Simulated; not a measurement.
# Sb4Si2Mg2, HSE06: a self-consistent calculation at fixed positions

Program: an electronic-structure code (development build), plane waves with its own PAW datasets. The cell is a known structure type with other elements put in, at an estimated volume. It was generated, and needn't be a real material.

## Input

Lengths are in Å, energies in eV and positions fractional. Keys for the starting density, mixing and convergence are left out.

```yaml
crystal:
  lattice:
    - [0.0, 6.27548, 0.0]
    - [6.27548, 0.0, 0.0]
    - [3.13774, 3.13774, -5.530406]
  atoms:
    - { symbol: Sb, position: [0.6679, 0.125, 0.25] }
    - { symbol: Sb, position: [0.875, 0.9179, 0.75] }
    - { symbol: Sb, position: [0.0821, 0.625, 0.25] }
    - { symbol: Sb, position: [0.375, 0.3321, 0.75] }
    - { symbol: Si, position: [0.0, 0.0, 0.0] }
    - { symbol: Si, position: [0.75, 0.25, 0.5] }
    - { symbol: Mg, position: [0.25, 0.75, 0.5] }
    - { symbol: Mg, position: [0.5, 0.5, 0.0] }
kpoints:
  mp_grid: { grid: [2, 2, 2], shift: [0, 0, 0] }
magnetization:
  spin_polarized: false
scf:
  occupations: { method: fermi_dirac }
hamiltonian:
  pseudopotentials: { kind: paw }
  xc: hse06
basis:
  ecutwfc: 420
```

## Result

The hybrid ran on the mesh above. Its free energy and density were then corrected to a 4×4×3 mesh, by adding the change that a PBE run showed between the two meshes.

- Free energy: -31076.0472 eV per cell, -3884.5059 eV per atom (its zero depends on the PAW datasets)
- Valence electrons: 88
- k-points at the start of the run: 4
- Spin: not polarised

Electrons near each atom are the smooth valence density's integral over a sphere (radii in Å: Sb 1.40, Si 1.40, Mg 1.40). The spheres may overlap, only waves up to 11 Å⁻¹ are summed, and the values aren't ionic charges.

| Atom | Electrons |
|---|---|
| Sb 1 | 13.38 |
| Sb 2 | 13.38 |
| Sb 3 | 13.38 |
| Sb 4 | 13.38 |
| Si 5 | 3.60 |
| Si 6 | 3.60 |
| Mg 7 | 8.96 |
| Mg 8 | 8.96 |

Long-wave Fourier components of the smooth valence density, as its integral over the cell times exp(-iG·r), in electrons:

| h k l | d, Å | Re | Im |
|---|---|---|---|
| 0 1 0 | 5.458 | -1.31 | 1.31 |
| 0 1 1 | 5.458 | -1.31 | -1.31 |
| 1 0 0 | 5.458 | -1.31 | -1.31 |
| 1 0 1 | 5.458 | -1.31 | 1.31 |
| 1 1 0 | 3.461 | 18.0 | 38.5 |
| 1 1 2 | 3.461 | 18.0 | -38.5 |
| 1 -1 1 | 3.461 | 18.0 | 38.5 |
| 1 -1 -1 | 3.461 | 18.0 | -38.5 |
| 0 1 2 | 3.179 | -9.64 | 9.64 |
| 0 1 -1 | 3.179 | -9.64 | -9.64 |
| 1 0 2 | 3.179 | -9.64 | -9.64 |
| 1 0 -1 | 3.179 | -9.64 | 9.64 |
| 0 2 1 | 3.138 | -17.6 | 0.00 |
| 2 0 1 | 3.138 | -17.6 | 0.00 |

This state isn't known to be the ground state.
